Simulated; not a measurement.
# In4Pd6, r2SCAN: a self-consistent calculation at fixed positions

Program: an electronic-structure code (development build), plane waves with its own PAW datasets. The cell is a known structure type with other elements put in, then strained and with its atoms displaced. It was generated, and needn't be a real material.

## Input

Lengths are in Å, energies in eV and positions fractional. Keys for the starting density, mixing and convergence are left out.

```yaml
crystal:
  lattice:
    - [2.951717, 5.333481, 0.03077]
    - [-2.691874, 5.18346, 0.17195]
    - [-0.211061, -3.402478, 5.272488]
  atoms:
    - { symbol: In, position: [0.364995, 0.364005, 0.085322] }
    - { symbol: In, position: [0.161657, 0.129664, 0.435515] }
    - { symbol: In, position: [0.627536, 0.636314, 0.915315] }
    - { symbol: In, position: [0.870597, 0.859799, 0.582049] }
    - { symbol: Pd, position: [0.558583, 0.952324, 0.759883] }
    - { symbol: Pd, position: [0.261055, 0.553572, 0.760744] }
    - { symbol: Pd, position: [0.947479, 0.245895, 0.743636] }
    - { symbol: Pd, position: [0.44593, 0.051474, 0.255439] }
    - { symbol: Pd, position: [0.744827, 0.455125, 0.248132] }
    - { symbol: Pd, position: [0.032972, 0.750688, 0.237688] }
kpoints:
  mp_grid: { grid: [4, 4, 4], shift: [0.5, 0.5, 0.0] }
magnetization:
  spin_polarized: false
scf:
  occupations: { method: fermi_dirac }
  lower_state_search: "off"
hamiltonian:
  pseudopotentials: { kind: paw }
  xc: r2scan
basis:
  ecutwfc: 500
```

## Result

- Free energy: -64351.3249 eV per cell, -6435.1325 eV per atom (its zero depends on the PAW datasets)
- Energy extrapolated to zero smearing: -64351.2885 eV per cell
- Valence electrons: 160
- k-points at the start of the run: 32
- Spin: not polarised

Electrons near each atom are the smooth valence density's integral over a sphere (radii in Å: In 1.40, Pd 1.40). The spheres may overlap, only waves up to 11 Å⁻¹ are summed, and the values aren't ionic charges.

| Atom | Electrons |
|---|---|
| In 1 | 12.57 |
| In 2 | 12.50 |
| In 3 | 12.70 |
| In 4 | 12.64 |
| Pd 5 | 17.97 |
| Pd 6 | 18.10 |
| Pd 7 | 17.82 |
| Pd 8 | 17.96 |
| Pd 9 | 17.87 |
| Pd 10 | 17.78 |

Long-wave Fourier components of the smooth valence density, as its integral over the cell times exp(-iG·r), in electrons:

| h k l | d, Å | Re | Im |
|---|---|---|---|
| 0 0 1 | 5.332 | 1.53 | 0.99 |
| 1 1 -1 | 4.929 | 0.83 | -1.36 |
| 1 0 0 | 4.804 | -2.26 | 0.62 |
| 0 1 0 | 4.731 | 0.55 | 0.90 |
| 1 1 0 | 4.473 | -16.6 | 1.09 |
| 1 0 -1 | 4.336 | -18.9 | 0.15 |
| 0 1 -1 | 4.043 | -19.7 | 1.24 |
| 0 1 1 | 3.186 | -20.9 | 2.98 |
| 1 1 -2 | 3.121 | -18.6 | 1.00 |
| 1 0 1 | 3.103 | -19.3 | 0.57 |
| 2 1 -1 | 3.046 | -6.85 | -2.29 |
| 1 2 -1 | 2.905 | -2.63 | 1.25 |
| 1 -1 0 | 2.817 | -0.40 | -1.85 |
| 1 1 1 | 2.783 | 1.74 | 4.94 |

This state isn't known to be the ground state.
